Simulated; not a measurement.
# O4Os2, LDA +U with spin-orbit coupling: a self-consistent calculation at fixed positions

Program: an electronic-structure code (development build), plane waves with its own PAW datasets. The cell is strained, with displaced atoms. It was generated, and needn't be a real material.

## Input

Lengths are in Å, energies in eV and positions fractional. Keys for the starting density, mixing and convergence are left out.

```yaml
crystal:
  lattice:
    - [4.377467, -0.043186, -0.005322]
    - [-0.043186, 4.444187, 0.021205]
    - [-0.003764, 0.014997, 3.144854]
  atoms:
    - { symbol: O, position: [0.329356, 0.281703, 0.000189] }
    - { symbol: O, position: [0.198165, 0.800843, 0.467533] }
    - { symbol: O, position: [0.726051, 0.709844, 0.996331] }
    - { symbol: O, position: [0.796999, 0.171969, 0.493334] }
    - { symbol: Os, position: [0.982635, 0.012313, 0.992436], spin: 2, spin_axis: [-0.0012, 0.00477, 0.99999] }
    - { symbol: Os, position: [0.533315, 0.489771, 0.526628], spin: 2, spin_axis: [-0.0012, 0.00477, 0.99999] }
kpoints:
  mp_grid: { grid: [4, 4, 6], shift: [0.0, 0.0, 0.5] }
magnetization:
  noncollinear: true
  spin_orbit: true
scf:
  occupations: { method: fermi_dirac }
hamiltonian:
  pseudopotentials: { kind: paw_fr }
  xc: lda
  hubbard:
    projectors: all-electron-ortho-atomic
    sites: [{ species: Os, l: d, u_eff: 1.49 }]
basis:
  ecutwfc: 420
```

## Result

- Free energy: -24506.2829 eV per cell, -4084.3805 eV per atom (its zero depends on the PAW datasets)
- Energy extrapolated to zero smearing: -24506.2405 eV per cell
- Valence electrons: 56
- k-points at the start of the run: 96
- Spin: spinor wavefunctions, with every site's spin moment under 0.01 μB

Electrons near each atom are the smooth valence density's integral over a sphere (radii in Å: O 0.95, Os 1.40). The spheres may overlap, only waves up to 11 Å⁻¹ are summed, and the values aren't ionic charges.

| Atom | Electrons |
|---|---|
| O 1 | 5.80 |
| O 2 | 5.70 |
| O 3 | 5.94 |
| O 4 | 5.94 |
| Os 5 | 16.16 |
| Os 6 | 15.56 |

Eigenvalues of the Hubbard occupation matrices (spin and orbital together):

- Os 5 5d: 0.39 0.39 0.42 0.42 0.54 0.54 0.78 0.78 0.94 0.94
- Os 6 5d: 0.38 0.38 0.39 0.39 0.56 0.56 0.84 0.84 0.95 0.95

Long-wave Fourier components of the smooth valence density, as its integral over the cell times exp(-iG·r), in electrons:

| h k l | d, Å | Re | Im |
|---|---|---|---|
| 0 1 0 | 4.443 | 1.72 | -1.37 |
| 1 0 0 | 4.377 | 0.08 | 4.29 |
| 1 -1 0 | 3.149 | 20.2 | -2.17 |
| 0 0 1 | 3.145 | 0.19 | 1.00 |
| 1 1 0 | 3.088 | 19.6 | 1.00 |
| 0 1 1 | 2.579 | 10.8 | -1.61 |
| 1 0 -1 | 2.557 | 10.8 | 0.79 |
| 0 1 -1 | 2.555 | 9.44 | 0.89 |
| 1 0 1 | 2.551 | 8.84 | -1.57 |
| 1 -1 -1 | 2.235 | 12.0 | -0.95 |
| 0 2 0 | 2.222 | 1.52 | -1.28 |
| 1 -1 1 | 2.216 | 11.7 | 3.09 |
| 1 1 1 | 2.209 | -11.9 | 1.67 |
| 1 1 -1 | 2.198 | -12.2 | 0.85 |

This state isn't known to be the ground state.
